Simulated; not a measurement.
# Au3Ge3Y3, a composed functional: a self-consistent calculation at fixed positions

Program: an electronic-structure code (development build), plane waves with its own PAW datasets. The cell is a known structure type with other elements put in, then strained and with its atoms displaced. It was generated, and needn't be a real material.

## Input

Lengths are in Å, energies in eV and positions fractional. Keys for the starting density, mixing and convergence are left out.

```yaml
crystal:
  lattice:
    - [7.263033, 0.000367, 0.001073]
    - [-3.631199, 6.290263, -0.000246]
    - [0.000599, 0.000187, 4.055871]
  atoms:
    - { symbol: Au, position: [0.052011, 0.010636, 0.454269] }
    - { symbol: Ge, position: [0.250453, 0.034469, 0.017652] }
    - { symbol: Ge, position: [0.76523, 0.718421, 0.926198] }
    - { symbol: Ge, position: [0.007684, 0.247725, 0.065337] }
    - { symbol: Au, position: [0.369608, 0.687164, 0.063612] }
    - { symbol: Au, position: [0.647934, 0.354037, 0.017437] }
    - { symbol: "Y", position: [0.550568, 0.985246, 0.58366] }
    - { symbol: "Y", position: [0.427536, 0.41273, 0.538764] }
    - { symbol: "Y", position: [0.051019, 0.58474, 0.474554] }
kpoints:
  mp_grid: { grid: [3, 3, 5], shift: [0.0, 0.0, 0.5] }
magnetization:
  spin_polarized: false
scf:
  occupations: { method: fermi_dirac }
  lower_state_search: "off"
hamiltonian:
  pseudopotentials: { kind: paw }
  xc: { exchange: r2scan, correlation: pbesol }
basis:
  ecutwfc: 500
```

## Result

- Free energy: -64060.0791 eV per cell, -7117.7866 eV per atom (its zero depends on the PAW datasets)
- Energy extrapolated to zero smearing: -64060.0202 eV per cell
- Valence electrons: 132
- k-points at the start of the run: 23
- Spin: not polarised

Electrons near each atom are the smooth valence density's integral over a sphere (radii in Å: Au 1.40, Ge 1.40, Y 1.40). The spheres may overlap, only waves up to 11 Å⁻¹ are summed, and the values aren't ionic charges.

| Atom | Electrons |
|---|---|
| Au 1 | 18.21 |
| Ge 2 | 13.36 |
| Ge 3 | 13.09 |
| Ge 4 | 13.00 |
| Au 5 | 18.15 |
| Au 6 | 18.20 |
| Y 7 | 8.88 |
| Y 8 | 9.02 |
| Y 9 | 8.91 |

Long-wave Fourier components of the smooth valence density, as the integral over the cell of the density times exp(-iG·r), in electrons:

| h k l | d, Å | Re | Im |
|---|---|---|---|
| 0 1 0 | 6.290 | 3.59 | -1.18 |
| 1 0 0 | 6.290 | 0.07 | -8.85 |
| 1 -1 0 | 6.290 | 12.3 | -7.69 |
| 0 0 1 | 4.056 | 25.6 | -7.93 |
| 1 1 0 | 3.632 | 18.6 | -20.9 |
| 1 -2 0 | 3.632 | 22.3 | -4.38 |
| 2 -1 0 | 3.631 | 24.2 | 5.62 |
| 1 0 1 | 3.409 | -23.1 | -1.10 |
| 1 -1 1 | 3.409 | 1.28 | 0.68 |
| 0 1 1 | 3.409 | -16.2 | -1.82 |
| 0 1 -1 | 3.409 | -6.85 | -1.09 |
| 1 -1 -1 | 3.408 | -9.60 | -4.39 |
| 1 0 -1 | 3.408 | -2.44 | 14.9 |
| 0 2 0 | 3.145 | 0.56 | -5.66 |

This state isn't known to be the ground state.
